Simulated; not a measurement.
# Si2La, PBE: a self-consistent calculation at fixed positions

Program: an electronic-structure code (development build), plane waves with its own PAW datasets. The cell is a known structure type with other elements put in, at an estimated volume. It was generated, and needn't be a real material.

## Input

Lengths are in Å, energies in eV and positions fractional. Keys for the starting density, mixing and convergence are left out.

```yaml
crystal:
  lattice:
    - [3.989141, 0.0, 0.0]
    - [-1.994571, 3.454702, 0.0]
    - [0.0, 0.0, 4.318033]
  atoms:
    - { symbol: Si, position: [0.3333, 0.6667, 0.5] }
    - { symbol: Si, position: [0.6666, 0.3333, 0.5] }
    - { symbol: La, position: [0.0, 0.0, 0.0] }
kpoints:
  mp_grid: { grid: [5, 5, 4], shift: [0.0, 0.0, 0.5] }
magnetization:
  spin_polarized: false
scf:
  occupations: { method: fermi_dirac }
  lower_state_search: "off"
hamiltonian:
  pseudopotentials: { kind: paw }
  xc: pbe
basis:
  ecutwfc: 420
```

## Result

- Free energy: -7523.5607 eV per cell, -2507.8536 eV per atom (its zero depends on the PAW datasets)
- Energy extrapolated to zero smearing: -7523.5318 eV per cell
- Valence electrons: 19
- k-points at the start of the run: 18
- Spin: not polarised

Electrons near each atom are the smooth valence density's integral over a sphere (radii in Å: Si 1.40, La 1.40). The spheres may overlap, only waves up to 11 Å⁻¹ are summed, and the values aren't ionic charges.

| Atom | Electrons |
|---|---|
| Si 1 | 3.73 |
| Si 2 | 3.73 |
| La 3 | 8.33 |

Long-wave Fourier components of the smooth valence density, as the integral over the cell of the density times exp(-iG·r), in electrons:

| h k l | d, Å | Re | Im |
|---|---|---|---|
| 0 0 1 | 4.318 | 2.14 | 0.00 |
| 0 1 0 | 3.455 | 3.43 | 0.00 |
| 1 -1 0 | 3.455 | 3.43 | 0.00 |
| 1 0 0 | 3.455 | 3.43 | 0.00 |
| 0 1 1 | 2.698 | 4.00 | 0.00 |
| 0 1 -1 | 2.698 | 4.00 | 0.00 |
| 1 -1 1 | 2.698 | 4.00 | 0.00 |
| 1 -1 -1 | 2.698 | 4.00 | 0.00 |
| 1 0 1 | 2.698 | 4.00 | 0.00 |
| 1 0 -1 | 2.698 | 4.00 | 0.00 |
| 0 0 2 | 2.159 | 2.09 | 0.00 |
| 1 1 0 | 1.995 | 1.44 | 0.00 |
| 1 -2 0 | 1.995 | 1.44 | 0.00 |
| 2 -1 0 | 1.995 | 1.44 | 0.00 |

This state isn't known to be the ground state.
